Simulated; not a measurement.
# Cu4S2O10, PBE +U: a self-consistent calculation at fixed positions

Program: an electronic-structure code (development build), plane waves with its own PAW datasets. The cell is strained, with displaced atoms. It was generated, and needn't be a real material.

## Input

Lengths are in Å, energies in eV and positions fractional. Keys for the starting density, mixing and convergence are left out.

```yaml
crystal:
  lattice:
    - [4.776275, 3.165518, -0.040331]
    - [4.829276, -3.244111, 0.011405]
    - [-0.567202, -3.146951, -6.287453]
  atoms:
    - { symbol: Cu, position: [0.501035, 0.990559, 0.982812] }
    - { symbol: Cu, position: [0.004344, 0.515614, 0.00018] }
    - { symbol: Cu, position: [0.833079, 0.095518, 0.778824] }
    - { symbol: Cu, position: [0.1329, 0.925117, 0.214326] }
    - { symbol: S, position: [0.281907, 0.608179, 0.666531] }
    - { symbol: S, position: [0.700257, 0.393623, 0.302014] }
    - { symbol: O, position: [0.499582, 0.711016, 0.78562] }
    - { symbol: O, position: [0.531568, 0.282971, 0.247983] }
    - { symbol: O, position: [0.850607, 0.281746, 0.558342] }
    - { symbol: O, position: [0.158452, 0.707183, 0.463126] }
    - { symbol: O, position: [0.13268, 0.140538, 0.983847] }
    - { symbol: O, position: [0.855977, 0.855043, 0.019858] }
    - { symbol: O, position: [0.418374, 0.283699, 0.742988] }
    - { symbol: O, position: [0.949484, 0.32031, 0.251314] }
    - { symbol: O, position: [0.592043, 0.686274, 0.257577] }
    - { symbol: O, position: [0.047405, 0.647906, 0.753877] }
kpoints:
  mp_grid: { grid: [4, 4, 3], shift: [0.5, 0.5, 0.0] }
magnetization:
  spin_polarized: true
scf:
  occupations: { method: methfessel_paxton, width: 0.0667 }
hamiltonian:
  pseudopotentials: { kind: paw }
  xc: pbe
  hubbard:
    projectors: all-electron-ortho-atomic
    sites: [{ species: Cu, l: d, u: 2.25, j: 0.65 }]
basis:
  ecutwfc: 420
```

## Result

- Free energy: -33963.7544 eV per cell, -2122.7347 eV per atom (its zero depends on the PAW datasets)
- Energy extrapolated to zero smearing: -33963.7544 eV per cell
- Valence electrons: 148
- k-points at the start of the run: 24
- Spin: collinear
- Total spin moment of the cell: about 0.0 μB

Electrons near each atom are the smooth valence density's integral over a sphere (radii in Å: Cu 1.40, S 1.32, O 0.95). The spheres may overlap, only waves up to 11 Å⁻¹ are summed, and the values aren't ionic charges. The spin moments are the program's own, from other spheres that don't overlap.

| Atom | Electrons | Spin moment, μB |
|---|---|---|
| Cu 1 | 19.08 | -0.51 |
| Cu 2 | 18.86 | 0.56 |
| Cu 3 | 19.09 | -0.57 |
| Cu 4 | 18.96 | 0.52 |
| S 5 | 9.35 | 0.00 |
| S 6 | 10.03 | 0.00 |
| O 7 | 5.66 | 0.00 |
| O 8 | 6.08 | 0.00 |
| O 9 | 5.84 | -0.06 |
| O 10 | 6.26 | 0.01 |
| O 11 | 5.66 | 0.07 |
| O 12 | 5.75 | 0.03 |
| O 13 | 5.76 | -0.09 |
| O 14 | 5.90 | 0.04 |
| O 15 | 5.89 | -0.02 |
| O 16 | 5.81 | 0.03 |

Long-wave Fourier components of the smooth valence density, as its integral over the cell times exp(-iG·r), in electrons:

| h k l | d, Å | Re | Im |
|---|---|---|---|
| 0 0 1 | 6.314 | 39.6 | 2.24 |
| 0 1 0 | 5.053 | 15.7 | -0.17 |
| 1 0 -1 | 4.942 | 16.5 | 4.44 |
| 0 1 1 | 4.824 | 24.0 | 4.31 |
| 1 0 0 | 4.816 | 21.1 | 3.26 |
| 1 1 0 | 4.783 | 7.08 | 1.92 |
| 1 1 -1 | 3.990 | -13.3 | 4.04 |
| 1 1 1 | 3.657 | -56.5 | -4.63 |
| 0 1 -1 | 3.420 | 7.65 | 2.44 |
| 1 0 -2 | 3.353 | 11.2 | 2.56 |
| 1 0 1 | 3.237 | -7.45 | -3.05 |
| 0 1 2 | 3.212 | -6.12 | 7.85 |
| 1 -1 -1 | 3.204 | 19.9 | 7.23 |
| 0 0 2 | 3.157 | -11.6 | 2.13 |

This state isn't known to be the ground state.
